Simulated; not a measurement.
# COH4, a composed functional: a self-consistent calculation at fixed positions

Program: an electronic-structure code (development build), plane waves with its own PAW datasets. The system is an isolated atom, molecule or cluster in a periodic box.

## Input

Lengths are in Å, energies in eV and positions fractional. Keys for the starting density, mixing and convergence are left out.

```yaml
crystal:
  lattice:
    - [9.330511, 0.0, 0.0]
    - [0.0, 9.625752, 0.0]
    - [0.0, 0.0, 9.788904]
  atoms:
    - { symbol: C, position: [0.511788855, 0.499725849, 0.467781441] }
    - { symbol: O, position: [0.420916123, 0.490968359, 0.585009131] }
    - { symbol: H, position: [0.594541145, 0.418829807, 0.476695495] }
    - { symbol: H, position: [0.448785495, 0.488238281, 0.386472117] }
    - { symbol: H, position: [0.56053019, 0.606977372, 0.47697814] }
    - { symbol: H, position: [0.405458855, 0.393022628, 0.613527883] }
kpoints:
  mp_grid: { grid: [1, 1, 1], shift: [0.0, 0.0, 0.0] }
magnetization:
  spin_polarized: false
scf:
  occupations: { method: fermi_dirac }
  lower_state_search: "off"
hamiltonian:
  pseudopotentials: { kind: paw }
  xc: { exchange: { slater: 0.33, b88: 0.67 }, correlation: lyp }
basis:
  ecutwfc: 420
```

## Result

- Free energy: -871.2707 eV per cell, -145.2118 eV per atom (its zero depends on the PAW datasets)
- Energy extrapolated to zero smearing: -871.2707 eV per cell
- Valence electrons: 14
- k-points at the start of the run: 1
- Spin: not polarised

Electrons near each atom are the smooth valence density's integral over a sphere (radii in Å: C 1.06, O 0.95, H 0.66). The spheres may overlap, only waves up to 11 Å⁻¹ are summed, and the values aren't ionic charges.

| Atom | Electrons |
|---|---|
| C 1 | 4.78 |
| O 2 | 5.92 |
| H 3 | 0.87 |
| H 4 | 1.01 |
| H 5 | 0.83 |
| H 6 | 0.98 |

Long-wave Fourier components of the smooth valence density, as its integral over the cell times exp(-iG·r), in electrons:

| h k l | d, Å | Re | Im |
|---|---|---|---|
| 0 0 1 | 9.789 | -12.0 | 1.99 |
| 0 1 0 | 9.626 | -12.9 | -0.71 |
| 1 0 0 | 9.331 | -12.2 | -2.49 |
| 0 1 1 | 6.863 | 11.5 | -1.35 |
| 0 1 -1 | 6.863 | 10.7 | 2.44 |
| 1 0 1 | 6.754 | 12.2 | 0.34 |
| 1 0 -1 | 6.754 | 8.80 | 3.41 |
| 1 1 0 | 6.700 | 10.9 | 3.00 |
| 1 -1 0 | 6.700 | 11.7 | 1.90 |
| 1 1 1 | 5.529 | -11.4 | -1.01 |
| 1 1 -1 | 5.529 | -7.56 | -3.55 |
| 1 -1 1 | 5.529 | -11.3 | 0.20 |
| 1 -1 -1 | 5.529 | -8.75 | -3.13 |
| 0 0 2 | 4.894 | 7.34 | -2.91 |

This state isn't known to be the ground state.
